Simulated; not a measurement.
# GeBaRhH, PBEsol: a self-consistent calculation at fixed positions

Program: an electronic-structure code (development build), plane waves with its own PAW datasets. The cell is a known structure type with other elements put in, at an estimated volume. It was generated, and needn't be a real material.

## Input

Lengths are in Å, energies in eV and positions fractional. Keys for the starting density, mixing and convergence are left out.

```yaml
crystal:
  lattice:
    - [2.116242, 3.665439, 0.0]
    - [-2.116242, 3.665439, 0.0]
    - [0.0, 0.0, 5.067479]
  atoms:
    - { symbol: Ge, position: [0.3333, 0.3334, 0.4437] }
    - { symbol: Ba, position: [0.0, 0.0, 0.0] }
    - { symbol: Rh, position: [0.6667, 0.6666, 0.5432] }
    - { symbol: H, position: [0.6667, 0.6666, 0.873] }
kpoints:
  mp_grid: { grid: [5, 5, 4], shift: [0.0, 0.0, 0.0] }
magnetization:
  spin_polarized: false
scf:
  occupations: { method: fermi_dirac, width: 0.0257 }
  lower_state_search: "off"
hamiltonian:
  pseudopotentials: { kind: paw }
  xc: pbesol
basis:
  ecutwfc: 420
```

## Result

- Free energy: -16472.4360 eV per cell, -4118.1090 eV per atom (its zero depends on the PAW datasets)
- Energy extrapolated to zero smearing: -16472.4347 eV per cell
- Valence electrons: 42
- k-points at the start of the run: 33
- Spin: not polarised

Electrons near each atom are the smooth valence density's integral over a sphere (radii in Å: Ge 1.40, Ba 1.40, Rh 1.40, H 0.66). The spheres may overlap, only waves up to 11 Å⁻¹ are summed, and the values aren't ionic charges.

| Atom | Electrons |
|---|---|
| Ge 1 | 13.07 |
| Ba 2 | 7.44 |
| Rh 3 | 16.38 |
| H 4 | 0.69 |

Long-wave Fourier components of the smooth valence density, as its integral over the cell times exp(-iG·r), in electrons:

| h k l | d, Å | Re | Im |
|---|---|---|---|
| 0 0 1 | 5.067 | -18.0 | 0.29 |
| 1 0 0 | 3.665 | -7.19 | 2.18 |
| 1 1 0 | 3.665 | -7.19 | -2.18 |
| 0 1 0 | 3.665 | -7.20 | 2.18 |
| 1 0 1 | 2.970 | 6.93 | -0.58 |
| 1 0 -1 | 2.970 | 18.5 | -0.59 |
| 1 1 1 | 2.970 | 18.5 | 0.59 |
| 1 1 -1 | 2.970 | 6.93 | 0.58 |
| 0 1 1 | 2.970 | 6.94 | -0.58 |
| 0 1 -1 | 2.970 | 18.5 | -0.59 |
| 0 0 2 | 2.534 | 16.5 | 1.57 |
| 2 1 0 | 2.116 | 16.5 | 0.00 |
| 1 -1 0 | 2.116 | 16.5 | 0.00 |
| 1 2 0 | 2.116 | 16.5 | 0.00 |

This state isn't known to be the ground state.
